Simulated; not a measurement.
# W2Cu4S8, PBE: a self-consistent calculation at fixed positions

Program: an electronic-structure code (development build), plane waves with its own PAW datasets. The cell is strained, with displaced atoms. It was generated, and needn't be a real material.

## Input

Lengths are in Å, energies in eV and positions fractional. Keys for the starting density, mixing and convergence are left out.

```yaml
crystal:
  lattice:
    - [-2.636348, 2.76303, 4.990693]
    - [5.307658, -0.065568, 0.054358]
    - [2.505213, 8.352632, -5.095958]
  atoms:
    - { symbol: W, position: [0.98699, 0.992805, 0.998244] }
    - { symbol: W, position: [0.503132, 0.019126, 0.497834] }
    - { symbol: Cu, position: [0.00011, 0.507492, 0.984526] }
    - { symbol: Cu, position: [0.518636, 0.525798, 0.493829] }
    - { symbol: Cu, position: [0.230712, 0.007891, 0.243559] }
    - { symbol: Cu, position: [0.743219, 0.993618, 0.752759] }
    - { symbol: S, position: [0.300486, 0.367254, 0.063375] }
    - { symbol: S, position: [0.803808, 0.35808, 0.565116] }
    - { symbol: S, position: [0.197072, 0.119709, 0.440262] }
    - { symbol: S, position: [0.704988, 0.134073, 0.944064] }
    - { symbol: S, position: [0.049428, 0.882316, 0.820341] }
    - { symbol: S, position: [0.57048, 0.865451, 0.328397] }
    - { symbol: S, position: [0.43894, 0.650507, 0.668736] }
    - { symbol: S, position: [0.94111, 0.649303, 0.181726] }
kpoints:
  mp_grid: { grid: [3, 4, 2], shift: [0.0, 0.0, 0.5] }
magnetization:
  spin_polarized: false
scf:
  occupations: { method: fermi_dirac }
  lower_state_search: "off"
hamiltonian:
  pseudopotentials: { kind: paw }
  xc: pbe
basis:
  ecutwfc: 420
```

## Result

- Free energy: -54492.0339 eV per cell, -3892.2881 eV per atom (its zero depends on the PAW datasets)
- Energy extrapolated to zero smearing: -54492.0334 eV per cell
- Valence electrons: 152
- k-points at the start of the run: 12
- Spin: not polarised

Electrons near each atom are the smooth valence density's integral over a sphere (radii in Å: W 1.40, Cu 1.40, S 1.32). The spheres may overlap, only waves up to 11 Å⁻¹ are summed, and the values aren't ionic charges.

| Atom | Electrons |
|---|---|
| W 1 | 13.10 |
| W 2 | 13.10 |
| Cu 3 | 19.10 |
| Cu 4 | 19.19 |
| Cu 5 | 18.93 |
| Cu 6 | 18.98 |
| S 7 | 5.47 |
| S 8 | 5.59 |
| S 9 | 5.55 |
| S 10 | 5.66 |
| S 11 | 5.67 |
| S 12 | 5.59 |
| S 13 | 5.57 |
| S 14 | 5.54 |

Long-wave Fourier components of the smooth valence density, as its integral over the cell times exp(-iG·r), in electrons:

| h k l | d, Å | Re | Im |
|---|---|---|---|
| 0 0 1 | 9.811 | 0.41 | 0.88 |
| 1 0 0 | 5.705 | 2.01 | 3.84 |
| 1 0 -1 | 5.043 | 92.2 | -1.50 |
| 0 0 2 | 4.905 | 23.2 | 3.80 |
| 1 0 1 | 4.828 | 23.0 | -1.63 |
| 0 1 0 | 4.734 | 22.4 | 2.97 |
| 1 -1 0 | 4.672 | 3.51 | 0.18 |
| 1 -1 -1 | 4.658 | 21.8 | 4.59 |
| 0 1 1 | 4.628 | -0.40 | -1.59 |
| 0 1 -1 | 3.974 | 1.69 | -0.30 |
| 1 -1 1 | 3.884 | -44.7 | -6.73 |
| 1 -1 -2 | 3.859 | -1.41 | 1.17 |
| 1 0 -2 | 3.815 | 0.35 | 0.43 |
| 0 1 2 | 3.792 | -45.0 | -1.72 |

This state isn't known to be the ground state.
